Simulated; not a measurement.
# Au2Ca2Re2, a composed functional: a self-consistent calculation at fixed positions

Program: an electronic-structure code (development build), plane waves with its own PAW datasets. The cell is a known structure type with other elements put in, at an estimated volume. It was generated, and needn't be a real material.

## Input

Lengths are in Å, energies in eV and positions fractional. Keys for the starting density, mixing and convergence are left out.

```yaml
crystal:
  lattice:
    - [2.155507, 3.733444, 0.0]
    - [-2.155507, 3.733444, 0.0]
    - [0.0, 0.0, 7.290162]
  atoms:
    - { symbol: Au, position: [0.3333, 0.3334, 0.25] }
    - { symbol: Au, position: [0.6666, 0.6667, 0.75] }
    - { symbol: Ca, position: [0.0, 0.0, 0.0] }
    - { symbol: Ca, position: [0.0, 0.0, 0.5] }
    - { symbol: Re, position: [0.3333, 0.3334, 0.75], spin: 2.0 }
    - { symbol: Re, position: [0.6666, 0.6667, 0.25], spin: 2.0 }
kpoints:
  mp_grid: { grid: [3, 3, 2], shift: [0, 0, 0] }
magnetization:
  spin_polarized: true
scf:
  occupations: { method: fermi_dirac }
hamiltonian:
  pseudopotentials: { kind: paw }
  xc:
    exchange: pbe
    correlation: pbe
    exx: [{ coeff: 0.22, omega: 1.126 }, { coeff: 0.051 }]
basis:
  ecutwfc: 420
```

## Result

The hybrid ran on the mesh above. Its free energy and density were then corrected to a 5×5×3 mesh, by adding the change that a PBE run showed between the two meshes.

- Free energy: -51668.8984 eV per cell, -8611.4831 eV per atom (its zero depends on the PAW datasets)
- Valence electrons: 88
- k-points at the start of the run: 8
- Spin: collinear
- Total spin moment of the cell: about 4.5 μB

Electrons near each atom are the smooth valence density's integral over a sphere (radii in Å: Au 1.40, Ca 1.40, Re 1.40). The spheres may overlap, only waves up to 11 Å⁻¹ are summed, and the values aren't ionic charges. The spin moments are the program's own, from other spheres that don't overlap.

| Atom | Electrons | Spin moment, μB |
|---|---|---|
| Au 1 | 18.28 | 0.14 |
| Au 2 | 18.28 | 0.14 |
| Ca 3 | 8.65 | 0.03 |
| Ca 4 | 8.65 | 0.03 |
| Re 5 | 13.74 | 1.55 |
| Re 6 | 13.74 | 1.55 |

Long-wave Fourier components of the smooth valence density, as its integral over the cell times exp(-iG·r), in electrons:

| h k l | d, Å | Re | Im |
|---|---|---|---|
| 1 0 0 | 3.733 | -10.4 | -0.01 |
| 0 1 0 | 3.733 | -10.4 | 0.01 |
| 1 1 0 | 3.733 | -10.4 | 0.00 |
| 0 0 2 | 3.645 | -33.7 | 0.00 |
| 1 0 1 | 3.323 | -6.26 | 0.00 |
| 1 0 -1 | 3.323 | 6.26 | 0.00 |
| 0 1 1 | 3.323 | -6.26 | 0.00 |
| 0 1 -1 | 3.323 | 6.26 | 0.00 |
| 1 1 1 | 3.323 | 6.26 | 0.00 |
| 1 1 -1 | 3.323 | -6.26 | 0.00 |
| 0 1 2 | 2.608 | 26.9 | -0.01 |
| 0 1 -2 | 2.608 | 26.9 | -0.01 |
| 1 0 2 | 2.608 | 26.9 | 0.01 |
| 1 0 -2 | 2.608 | 26.9 | 0.01 |

This state isn't known to be the ground state.
